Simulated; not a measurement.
# H7, r2SCAN: a self-consistent calculation at fixed positions

Program: an electronic-structure code (development build), plane waves with its own PAW datasets. The cell is a crystal's, with a point defect. It was generated, and needn't be a real material.

## Input

Lengths are in Å, energies in eV and positions fractional. Keys for the starting density, mixing and convergence are left out.

```yaml
crystal:
  lattice:
    - [10.620217, 0.08946, -0.286408]
    - [0.04473, 5.034184, -0.11077]
    - [-0.143204, -0.11077, 4.924487]
  atoms:
    - { symbol: H, position: [0.003469, 0.991834, 0.003336] }
    - { symbol: H, position: [0.491206, 0.991719, 0.013427] }
    - { symbol: H, position: [0.247295, 0.020304, 0.521186] }
    - { symbol: H, position: [0.766247, 0.975349, 0.4908] }
    - { symbol: H, position: [0.740306, 0.464031, 0.006485] }
    - { symbol: H, position: [0.009578, 0.500119, 0.480302] }
    - { symbol: H, position: [0.50474, 0.495573, 0.506031] }
kpoints:
  mp_grid: { grid: [2, 4, 4], shift: [0.0, 0.5, 0.5] }
magnetization:
  spin_polarized: false
scf:
  occupations: { method: fermi_dirac, width: 0.0404 }
  lower_state_search: "off"
hamiltonian:
  pseudopotentials: { kind: paw }
  xc: r2scan
total_charge: -1
basis:
  ecutwfc: 500
```

## Result

- Free energy: -94.5078 eV per cell, -13.5011 eV per atom (its zero depends on the PAW datasets)
- Energy extrapolated to zero smearing: -94.4747 eV per cell
- Valence electrons: 8
- k-points at the start of the run: 16
- Spin: not polarised

Electrons near each atom are the smooth valence density's integral over a sphere (radii in Å: H 0.66). The spheres may overlap, only waves up to 11 Å⁻¹ are summed, and the values aren't ionic charges.

| Atom | Electrons |
|---|---|
| H 1 | 0.43 |
| H 2 | 0.43 |
| H 3 | 0.43 |
| H 4 | 0.42 |
| H 5 | 0.42 |
| H 6 | 0.43 |
| H 7 | 0.43 |

Long-wave Fourier components of the smooth valence density, as its integral over the cell times exp(-iG·r), in electrons:

| h k l | d, Å | Re | Im |
|---|---|---|---|
| 1 0 0 | 10.606 | 0.06 | 0.88 |
| 2 0 0 | 5.303 | 0.90 | -0.06 |
| 0 1 0 | 5.030 | 0.88 | -0.11 |
| 0 0 1 | 4.915 | -0.86 | -0.12 |
| 1 1 0 | 4.572 | 0.09 | -0.81 |
| 1 0 -1 | 4.557 | -0.32 | 0.87 |
| 1 -1 0 | 4.518 | 0.19 | -0.89 |
| 1 0 1 | 4.368 | 0.03 | 0.67 |
| 2 0 -1 | 3.709 | 0.69 | 0.14 |
| 2 1 0 | 3.678 | -0.75 | 0.58 |
| 2 -1 0 | 3.622 | -0.63 | 0.18 |
| 0 1 -1 | 3.595 | 0.70 | -0.15 |
| 3 0 0 | 3.535 | -0.12 | -0.83 |
| 2 0 1 | 3.509 | 0.66 | -0.18 |

This state isn't known to be the ground state.
